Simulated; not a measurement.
# NiCl2, LDA with spin-orbit coupling: a self-consistent calculation at fixed positions

Program: an electronic-structure code (development build), plane waves with its own PAW datasets. The cell is strained, with displaced atoms. It was generated, and needn't be a real material.

## Input

Lengths are in Å, energies in eV and positions fractional. Keys for the starting density, mixing and convergence are left out.

```yaml
crystal:
  lattice:
    - [3.539371, -0.120785, 0.083466]
    - [-1.874288, 2.965825, -0.031328]
    - [0.205861, -1.917357, 6.083393]
  atoms:
    - { symbol: Ni, position: [0.070611, 0.992983, 0.990639], spin: 2, spin_axis: [0.03226, -0.30045, 0.95325] }
    - { symbol: Cl, position: [0.218054, 0.471997, 0.71133] }
    - { symbol: Cl, position: [0.615034, 0.457643, 0.28155] }
kpoints:
  mp_grid: { grid: [6, 6, 3], shift: [0.0, 0.5, 0.5] }
magnetization:
  noncollinear: true
  spin_orbit: true
scf:
  occupations: { method: methfessel_paxton, width: 0.1083 }
hamiltonian:
  pseudopotentials: { kind: paw_fr }
  xc: lda
basis:
  ecutwfc: 420
```

## Result

- Free energy: -7861.8345 eV per cell, -2620.6115 eV per atom (its zero depends on the PAW datasets)
- Energy extrapolated to zero smearing: -7861.8350 eV per cell
- Valence electrons: 32
- k-points at the start of the run: 108
- Spin: spinor wavefunctions
- Total spin moment of the cell: about (0.1, -1.9, 0.7) μB

Electrons near each atom are the smooth valence density's integral over a sphere (radii in Å: Ni 1.38, Cl 1.28). The spheres may overlap, only waves up to 11 Å⁻¹ are summed, and the values aren't ionic charges. The spin moments are the program's own, under a smooth weight round each atom that overlaps its neighbours', so an atom can show some of a neighbour's spin and they needn't add up to the total.

| Atom | Electrons | Spin moment (x, y, z), μB |
|---|---|---|
| Ni 1 | 17.07 | 0.08, -1.27, 0.46 |
| Cl 2 | 6.07 | 0.01, -0.22, 0.08 |
| Cl 3 | 6.10 | 0.01, -0.23, 0.08 |

Long-wave Fourier components of the smooth valence density, as its integral over the cell times exp(-iG·r), in electrons:

| h k l | d, Å | Re | Im |
|---|---|---|---|
| 0 0 1 | 6.085 | 13.9 | 0.90 |
| 1 -1 0 | 3.052 | 13.8 | -5.78 |
| 0 0 2 | 3.043 | 7.02 | 1.31 |
| 1 -1 1 | 2.980 | 5.76 | -7.82 |
| 1 0 0 | 2.908 | 10.1 | -6.76 |
| 0 1 -1 | 2.860 | 14.8 | 0.12 |
| 0 1 0 | 2.771 | 7.03 | -0.78 |
| 1 0 -1 | 2.752 | 6.77 | -8.78 |
| 1 -1 -1 | 2.530 | 14.9 | -5.20 |
| 1 0 1 | 2.513 | 15.6 | -2.03 |
| 0 1 -2 | 2.438 | 16.2 | -0.15 |
| 1 -1 2 | 2.413 | 11.8 | -4.16 |
| 0 1 1 | 2.281 | 12.1 | 1.34 |
| 1 0 -2 | 2.236 | 12.0 | -4.90 |

This state isn't known to be the ground state.
